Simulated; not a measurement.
# Ti4C2S2, PBE: a self-consistent calculation at fixed positions

Program: an electronic-structure code (development build), plane waves with its own PAW datasets. The cell matches entry 9008971 of the Crystallography Open Database, at 1.005 times its volume per atom.

## Input

Lengths are in Å, energies in eV and positions fractional. Keys for the starting density, mixing and convergence are left out.

```yaml
crystal:
  lattice:
    - [1.607795, 2.78478, 0.0]
    - [-1.607795, 2.78478, 0.0]
    - [0.0, 0.0, 11.219501]
  atoms:
    - { symbol: Ti, position: [0.33333, 0.33334, 0.099] }
    - { symbol: Ti, position: [0.66666, 0.66667, 0.599] }
    - { symbol: Ti, position: [0.33333, 0.33334, 0.401] }
    - { symbol: Ti, position: [0.66667, 0.66667, 0.901] }
    - { symbol: C, position: [0.0, 0.0, 0.0] }
    - { symbol: C, position: [0.0, 0.0, 0.5] }
    - { symbol: S, position: [0.66667, 0.66666, 0.25] }
    - { symbol: S, position: [0.33334, 0.33333, 0.75] }
kpoints:
  mp_grid: { grid: [6, 6, 2], shift: [0.0, 0.0, 0.5] }
magnetization:
  spin_polarized: false
scf:
  occupations: { method: fermi_dirac }
  lower_state_search: "off"
hamiltonian:
  pseudopotentials: { kind: paw }
  xc: pbe
basis:
  ecutwfc: 420
```

## Result

- Free energy: -12314.9262 eV per cell, -1539.3658 eV per atom (its zero depends on the PAW datasets)
- Energy extrapolated to zero smearing: -12314.8989 eV per cell
- Valence electrons: 68
- k-points at the start of the run: 7
- Spin: not polarised

Electrons near each atom are the smooth valence density's integral over a sphere (radii in Å: Ti 1.40, C 1.06, S 1.32). The spheres may overlap, only waves up to 11 Å⁻¹ are summed, and the values aren't ionic charges.

| Atom | Electrons |
|---|---|
| Ti 1 | 11.31 |
| Ti 2 | 11.31 |
| Ti 3 | 11.31 |
| Ti 4 | 11.31 |
| C 5 | 3.92 |
| C 6 | 3.92 |
| S 7 | 5.61 |
| S 8 | 5.61 |

Long-wave Fourier components of the smooth valence density, as its integral over the cell times exp(-iG·r), in electrons:

| h k l | d, Å | Re | Im |
|---|---|---|---|
| 0 0 2 | 5.610 | 10.6 | 0.00 |
| 0 0 4 | 2.805 | -12.6 | 0.00 |
| 0 1 0 | 2.785 | -11.5 | 0.00 |
| 1 0 0 | 2.785 | -11.5 | 0.00 |
| 1 1 0 | 2.785 | -11.5 | 0.00 |
| 0 1 1 | 2.703 | -9.71 | 0.00 |
| 0 1 -1 | 2.703 | 9.71 | 0.00 |
| 1 0 1 | 2.703 | -9.71 | 0.00 |
| 1 0 -1 | 2.703 | 9.71 | 0.00 |
| 1 1 1 | 2.703 | 9.71 | 0.00 |
| 1 1 -1 | 2.703 | -9.71 | 0.00 |
| 0 1 2 | 2.494 | 1.58 | 0.00 |
| 0 1 -2 | 2.494 | 1.58 | 0.00 |
| 1 0 2 | 2.494 | 1.58 | 0.00 |

This state isn't known to be the ground state.
